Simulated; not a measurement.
# CaMg2Sb2, PBE: a self-consistent calculation at fixed positions

Program: an electronic-structure code (development build), plane waves with its own PAW datasets. The cell matches entry 7221200 of the Crystallography Open Database, at 1.041 times its volume per atom.

## Input

Lengths are in Å, energies in eV and positions fractional. Keys for the starting density, mixing and convergence are left out.

```yaml
crystal:
  lattice:
    - [4.722328, 0.0, 0.0]
    - [-2.361164, 4.089658, 0.0]
    - [0.0, 0.0, 7.681384]
  atoms:
    - { symbol: Ca, position: [0.0, 0.0, 0.0] }
    - { symbol: Mg, position: [0.3333, 0.6667, 0.6315] }
    - { symbol: Mg, position: [0.6667, 0.3333, 0.3685] }
    - { symbol: Sb, position: [0.3333, 0.6667, 0.246] }
    - { symbol: Sb, position: [0.6667, 0.3333, 0.754] }
kpoints:
  mp_grid: { grid: [5, 5, 3], shift: [0.0, 0.0, 0.0] }
magnetization:
  spin_polarized: false
scf:
  occupations: { method: fermi_dirac }
  lower_state_search: "off"
hamiltonian:
  pseudopotentials: { kind: paw }
  xc: pbe
basis:
  ecutwfc: 420
```

## Result

- Free energy: -18637.0323 eV per cell, -3727.4065 eV per atom (its zero depends on the PAW datasets)
- Energy extrapolated to zero smearing: -18637.0317 eV per cell
- Valence electrons: 60
- k-points at the start of the run: 24
- Spin: not polarised

Electrons near each atom are the smooth valence density's integral over a sphere (radii in Å: Ca 1.40, Mg 1.40, Sb 1.40). The spheres may overlap, only waves up to 11 Å⁻¹ are summed, and the values aren't ionic charges.

| Atom | Electrons |
|---|---|
| Ca 1 | 8.34 |
| Mg 2 | 8.85 |
| Mg 3 | 8.85 |
| Sb 4 | 13.24 |
| Sb 5 | 13.24 |

Long-wave Fourier components of the smooth valence density, as its integral over the cell times exp(-iG·r), in electrons:

| h k l | d, Å | Re | Im |
|---|---|---|---|
| 0 0 1 | 7.681 | -3.02 | 0.00 |
| 0 1 0 | 4.090 | -12.2 | 0.00 |
| 1 0 0 | 4.090 | -12.2 | 0.00 |
| 1 -1 0 | 4.090 | -12.2 | 0.00 |
| 0 0 2 | 3.841 | -16.0 | 0.00 |
| 0 1 1 | 3.610 | 19.4 | 0.00 |
| 0 1 -1 | 3.610 | 3.16 | 0.00 |
| 1 0 1 | 3.610 | 3.16 | 0.00 |
| 1 0 -1 | 3.610 | 19.4 | 0.00 |
| 1 -1 1 | 3.610 | 19.4 | 0.00 |
| 1 -1 -1 | 3.610 | 3.16 | 0.00 |
| 0 1 2 | 2.800 | 26.7 | 0.00 |
| 0 1 -2 | 2.800 | 1.63 | 0.00 |
| 1 0 2 | 2.800 | 1.63 | 0.00 |

This state isn't known to be the ground state.
